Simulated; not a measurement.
# GeCs2F6, Hartree-Fock: a self-consistent calculation at fixed positions

Program: an electronic-structure code (development build), plane waves with its own PAW datasets. The cell is strained, with displaced atoms. It was generated, and needn't be a real material.

## Input

Lengths are in Å, energies in eV and positions fractional. Keys for the starting density, mixing and convergence are left out.

```yaml
crystal:
  lattice:
    - [-0.041623, 4.508966, 4.525666]
    - [4.34139, 0.050556, 4.433487]
    - [4.336932, 4.412329, 0.055014]
  atoms:
    - { symbol: Ge, position: [0.01824, 0.974441, 0.994117] }
    - { symbol: Cs, position: [0.326373, 0.233242, 0.219081] }
    - { symbol: Cs, position: [0.775909, 0.736623, 0.732208] }
    - { symbol: F, position: [0.819199, 0.20613, 0.169967] }
    - { symbol: F, position: [0.202547, 0.805329, 0.16905] }
    - { symbol: F, position: [0.192594, 0.796773, 0.792861] }
    - { symbol: F, position: [0.777703, 0.190157, 0.835207] }
    - { symbol: F, position: [0.184483, 0.179783, 0.795685] }
    - { symbol: F, position: [0.784254, 0.804389, 0.171117] }
kpoints:
  mp_grid: { grid: [2, 2, 2], shift: [0, 0, 0] }
magnetization:
  spin_polarized: false
scf:
  occupations: { method: fermi_dirac }
hamiltonian:
  pseudopotentials: { kind: paw }
  xc: hf
basis:
  ecutwfc: 420
```

## Result

The hybrid ran on the mesh above. Its free energy and density were then corrected to a 4×4×4 mesh, by adding the change that a PBE run showed between the two meshes.

- Free energy: -20274.0696 eV per cell, -2252.6744 eV per atom (its zero depends on the PAW datasets)
- Valence electrons: 74
- k-points at the start of the run: 8
- Spin: not polarised

Electrons near each atom are the smooth valence density's integral over a sphere (radii in Å: Ge 1.40, Cs 1.40, F 0.96). The spheres may overlap, only waves up to 11 Å⁻¹ are summed, and the values aren't ionic charges.

| Atom | Electrons |
|---|---|
| Ge 1 | 17.19 |
| Cs 2 | 6.71 |
| Cs 3 | 6.69 |
| F 4 | 6.90 |
| F 5 | 7.01 |
| F 6 | 6.96 |
| F 7 | 6.91 |
| F 8 | 6.98 |
| F 9 | 6.88 |

Long-wave Fourier components of the smooth valence density, as its integral over the cell times exp(-iG·r), in electrons:

| h k l | d, Å | Re | Im |
|---|---|---|---|
| 1 0 0 | 5.186 | 22.0 | -0.20 |
| 1 1 1 | 5.121 | 25.3 | 2.51 |
| 0 1 0 | 5.046 | 24.8 | 1.99 |
| 0 0 1 | 5.039 | 28.4 | 1.50 |
| 1 1 0 | 4.450 | 16.7 | 1.73 |
| 1 0 1 | 4.433 | 16.8 | 4.03 |
| 0 1 1 | 4.360 | 16.1 | 0.54 |
| 2 1 1 | 3.194 | 9.06 | -6.79 |
| 1 0 -1 | 3.127 | 9.33 | -2.23 |
| 1 -1 0 | 3.125 | 8.12 | -4.79 |
| 1 2 1 | 3.102 | 9.00 | 0.10 |
| 1 1 2 | 3.093 | 10.7 | 3.60 |
| 0 1 -1 | 3.090 | 11.7 | -0.41 |
| 2 1 0 | 2.711 | 7.65 | -3.77 |

This state isn't known to be the ground state.
